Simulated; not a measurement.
# Cu2Ti4S8, r2SCAN: a self-consistent calculation at fixed positions

Program: an electronic-structure code (development build), plane waves with its own PAW datasets. The cell is strained, with displaced atoms. It was generated, and needn't be a real material.

## Input

Lengths are in Å, energies in eV and positions fractional. Keys for the starting density, mixing and convergence are left out.

```yaml
crystal:
  lattice:
    - [-0.011914, 5.075244, 5.173756]
    - [5.123753, 0.010692, 5.15115]
    - [5.126081, 5.054965, 0.008365]
  atoms:
    - { symbol: Cu, position: [0.117963, 0.132984, 0.131072] }
    - { symbol: Cu, position: [0.883728, 0.881048, 0.875858] }
    - { symbol: Ti, position: [0.497401, 0.499353, 0.496562] }
    - { symbol: Ti, position: [0.997913, 0.496249, 0.504303] }
    - { symbol: Ti, position: [0.487129, 0.506975, 0.012053] }
    - { symbol: Ti, position: [0.50177, 0.992556, 0.498046] }
    - { symbol: S, position: [0.264883, 0.244526, 0.263224] }
    - { symbol: S, position: [0.269819, 0.742824, 0.738341] }
    - { symbol: S, position: [0.245379, 0.269888, 0.726992] }
    - { symbol: S, position: [0.747287, 0.267671, 0.737983] }
    - { symbol: S, position: [0.728732, 0.241519, 0.266118] }
    - { symbol: S, position: [0.742401, 0.745337, 0.744507] }
    - { symbol: S, position: [0.240936, 0.745285, 0.258248] }
    - { symbol: S, position: [0.740029, 0.738136, 0.271867] }
kpoints:
  mp_grid: { grid: [3, 3, 3], shift: [0.0, 0.5, 0.0] }
magnetization:
  spin_polarized: false
scf:
  occupations: { method: fermi_dirac }
  lower_state_search: "off"
hamiltonian:
  pseudopotentials: { kind: paw }
  xc: r2scan
basis:
  ecutwfc: 500
```

## Result

- Free energy: -30545.0634 eV per cell, -2181.7902 eV per atom (its zero depends on the PAW datasets)
- Energy extrapolated to zero smearing: -30544.9299 eV per cell
- Valence electrons: 134
- k-points at the start of the run: 14
- Spin: not polarised

Electrons near each atom are the smooth valence density's integral over a sphere (radii in Å: Cu 1.40, Ti 1.40, S 1.32). The spheres may overlap, only waves up to 11 Å⁻¹ are summed, and the values aren't ionic charges.

| Atom | Electrons |
|---|---|
| Cu 1 | 18.61 |
| Cu 2 | 18.60 |
| Ti 3 | 10.85 |
| Ti 4 | 10.87 |
| Ti 5 | 10.77 |
| Ti 6 | 10.90 |
| S 7 | 5.48 |
| S 8 | 5.47 |
| S 9 | 5.45 |
| S 10 | 5.44 |
| S 11 | 5.45 |
| S 12 | 5.42 |
| S 13 | 5.44 |
| S 14 | 5.46 |

Long-wave Fourier components of the smooth valence density, as the integral over the cell of the density times exp(-iG·r), in electrons:

| h k l | d, Å | Re | Im |
|---|---|---|---|
| 1 0 0 | 5.928 | 3.77 | -0.85 |
| 1 1 1 | 5.910 | -1.55 | 1.48 |
| 0 0 1 | 5.897 | 0.61 | -1.33 |
| 0 1 0 | 5.894 | 2.71 | -0.39 |
| 1 1 0 | 5.158 | 1.45 | -0.03 |
| 0 1 1 | 5.131 | -0.63 | 0.00 |
| 1 0 1 | 5.060 | 1.13 | 0.79 |
| 1 0 -1 | 3.643 | 31.6 | -1.60 |
| 1 2 1 | 3.633 | -31.1 | 4.47 |
| 2 1 1 | 3.623 | -31.3 | 1.66 |
| 1 -1 0 | 3.606 | 31.1 | 2.79 |
| 0 1 -1 | 3.601 | 31.4 | 0.41 |
| 1 1 2 | 3.599 | -31.3 | 1.74 |
| 2 1 0 | 3.112 | -32.8 | -0.34 |

This state isn't known to be the ground state.
